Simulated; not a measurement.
# H5Cs2Be2, PBE: a self-consistent calculation at fixed positions

Program: an electronic-structure code (development build), plane waves with its own PAW datasets. The cell is a crystal's, with a point defect. It was generated, and needn't be a real material.

## Input

Lengths are in Å, energies in eV and positions fractional. Keys for the starting density, mixing and convergence are left out.

```yaml
crystal:
  lattice:
    - [5.045992, 0.065626, -0.015353]
    - [0.076428, 5.939524, -0.031794]
    - [-2.418663, -0.071134, 7.58043]
  atoms:
    - { symbol: H, position: [0.091722, 0.750083, 0.362344] }
    - { symbol: Cs, position: [0.179487, 0.747646, 0.769453] }
    - { symbol: Cs, position: [0.819611, 0.251469, 0.232642] }
    - { symbol: H, position: [0.694916, 0.454342, 0.825883] }
    - { symbol: H, position: [0.307685, 0.95038, 0.173159] }
    - { symbol: H, position: [0.303768, 0.551509, 0.172118] }
    - { symbol: H, position: [0.700488, 0.049663, 0.829527] }
    - { symbol: Be, position: [0.764996, 0.250769, 0.762407] }
    - { symbol: Be, position: [0.238093, 0.750808, 0.243864] }
kpoints:
  mp_grid: { grid: [4, 3, 3], shift: [0.0, 0.5, 0.0] }
magnetization:
  spin_polarized: false
scf:
  occupations: { method: fermi_dirac }
  lower_state_search: "off"
hamiltonian:
  pseudopotentials: { kind: paw }
  xc: pbe
total_charge: 2
basis:
  ecutwfc: 420
```

## Result

- Free energy: -11606.9734 eV per cell, -1289.6637 eV per atom (its zero depends on the PAW datasets)
- Energy extrapolated to zero smearing: -11606.8618 eV per cell
- Valence electrons: 25
- k-points at the start of the run: 19
- Spin: not polarised

Electrons near each atom are the smooth valence density's integral over a sphere (radii in Å: H 0.66, Cs 1.40, Be 1.31). The spheres may overlap, only waves up to 11 Å⁻¹ are summed, and the values aren't ionic charges.

| Atom | Electrons |
|---|---|
| H 1 | 0.66 |
| Cs 2 | 6.62 |
| Cs 3 | 6.62 |
| H 4 | 0.67 |
| H 5 | 0.62 |
| H 6 | 0.64 |
| H 7 | 0.66 |
| Be 8 | 1.68 |
| Be 9 | 2.11 |

Long-wave Fourier components of the smooth valence density, as its integral over the cell times exp(-iG·r), in electrons:

| h k l | d, Å | Re | Im |
|---|---|---|---|
| 0 0 1 | 7.573 | 3.16 | -0.88 |
| 0 1 0 | 5.938 | -0.16 | 1.23 |
| 1 0 0 | 4.802 | 4.42 | -0.52 |
| 1 0 -1 | 4.770 | -4.92 | 1.10 |
| 0 1 -1 | 4.697 | 7.28 | -0.60 |
| 0 1 1 | 4.649 | -7.22 | -0.73 |
| 0 0 2 | 3.786 | -12.2 | 1.24 |
| 1 1 0 | 3.773 | 10.8 | 0.85 |
| 1 1 -1 | 3.771 | 4.78 | -0.03 |
| 1 -1 0 | 3.695 | -10.6 | -0.81 |
| 1 -1 -1 | 3.669 | -4.48 | 0.00 |
| 1 0 1 | 3.588 | 2.14 | -0.20 |
| 1 0 -2 | 3.549 | -2.11 | -0.90 |
| 0 1 -2 | 3.208 | 1.27 | -0.22 |

This state isn't known to be the ground state.
